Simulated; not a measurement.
# Eu4Co4Sb4, a composed functional: a self-consistent calculation at fixed positions

Program: an electronic-structure code (development build), plane waves with its own PAW datasets. The cell is a known structure type with other elements put in, then strained and with its atoms displaced. It was generated, and needn't be a real material.

## Input

Lengths are in Å, energies in eV and positions fractional. Keys for the starting density, mixing and convergence are left out.

```yaml
crystal:
  lattice:
    - [7.515735, -0.043358, 0.099281]
    - [-0.026257, 4.55631, -0.025547]
    - [0.102462, -0.043537, 8.008719]
  atoms:
    - { symbol: Eu, position: [0.997382, 0.240737, 0.662536] }
    - { symbol: Eu, position: [0.516871, 0.762507, 0.194613] }
    - { symbol: Eu, position: [0.484411, 0.262626, 0.804836] }
    - { symbol: Eu, position: [0.009542, 0.741837, 0.32243] }
    - { symbol: Co, position: [0.145211, 0.253404, 0.075889] }
    - { symbol: Co, position: [0.349001, 0.758175, 0.571843] }
    - { symbol: Co, position: [0.647192, 0.249022, 0.450979] }
    - { symbol: Co, position: [0.845113, 0.730541, 0.939007] }
    - { symbol: Sb, position: [0.292546, 0.237773, 0.39396] }
    - { symbol: Sb, position: [0.188, 0.766737, 0.887717] }
    - { symbol: Sb, position: [0.806094, 0.229447, 0.086717] }
    - { symbol: Sb, position: [0.700989, 0.795682, 0.607688] }
kpoints:
  mp_grid: { grid: [3, 4, 3], shift: [0.0, 0.0, 0.0] }
magnetization:
  spin_polarized: false
scf:
  occupations: { method: fermi_dirac }
  lower_state_search: "off"
hamiltonian:
  pseudopotentials: { kind: paw }
  xc: { exchange: slater, correlation: pbe }
basis:
  ecutwfc: 420
```

## Result

- Free energy: -79199.8999 eV per cell, -6599.9917 eV per atom (its zero depends on the PAW datasets)
- Energy extrapolated to zero smearing: -79198.0908 eV per cell
- Valence electrons: 196
- k-points at the start of the run: 19
- Spin: not polarised

Electrons near each atom are the smooth valence density's integral over a sphere (radii in Å: Eu 1.40, Co 1.39, Sb 1.40). The spheres may overlap, only waves up to 11 Å⁻¹ are summed, and the values aren't ionic charges.

| Atom | Electrons |
|---|---|
| Eu 1 | 14.74 |
| Eu 2 | 14.71 |
| Eu 3 | 14.74 |
| Eu 4 | 14.73 |
| Co 5 | 16.43 |
| Co 6 | 16.44 |
| Co 7 | 16.47 |
| Co 8 | 16.50 |
| Sb 9 | 13.23 |
| Sb 10 | 13.18 |
| Sb 11 | 13.24 |
| Sb 12 | 13.25 |

Long-wave Fourier components of the smooth valence density, as its integral over the cell times exp(-iG·r), in electrons:

| h k l | d, Å | Re | Im |
|---|---|---|---|
| 0 0 1 | 8.006 | -4.28 | 2.01 |
| 1 0 0 | 7.513 | 2.12 | -0.17 |
| 1 0 1 | 5.551 | 22.8 | -0.08 |
| 1 0 -1 | 5.409 | 24.3 | 4.57 |
| 0 1 0 | 4.556 | 5.75 | -0.56 |
| 0 0 2 | 4.003 | 19.5 | -4.95 |
| 0 1 -1 | 3.978 | 1.34 | 1.11 |
| 0 1 1 | 3.941 | -8.80 | 2.25 |
| 1 -1 0 | 3.915 | -0.01 | 1.28 |
| 1 1 0 | 3.876 | -3.53 | 0.50 |
| 2 0 0 | 3.757 | -4.73 | -3.21 |
| 1 0 2 | 3.572 | 11.9 | 6.89 |
| 1 -1 1 | 3.549 | 15.3 | -3.27 |
| 1 0 -2 | 3.496 | -2.01 | 6.77 |

This state isn't known to be the ground state.
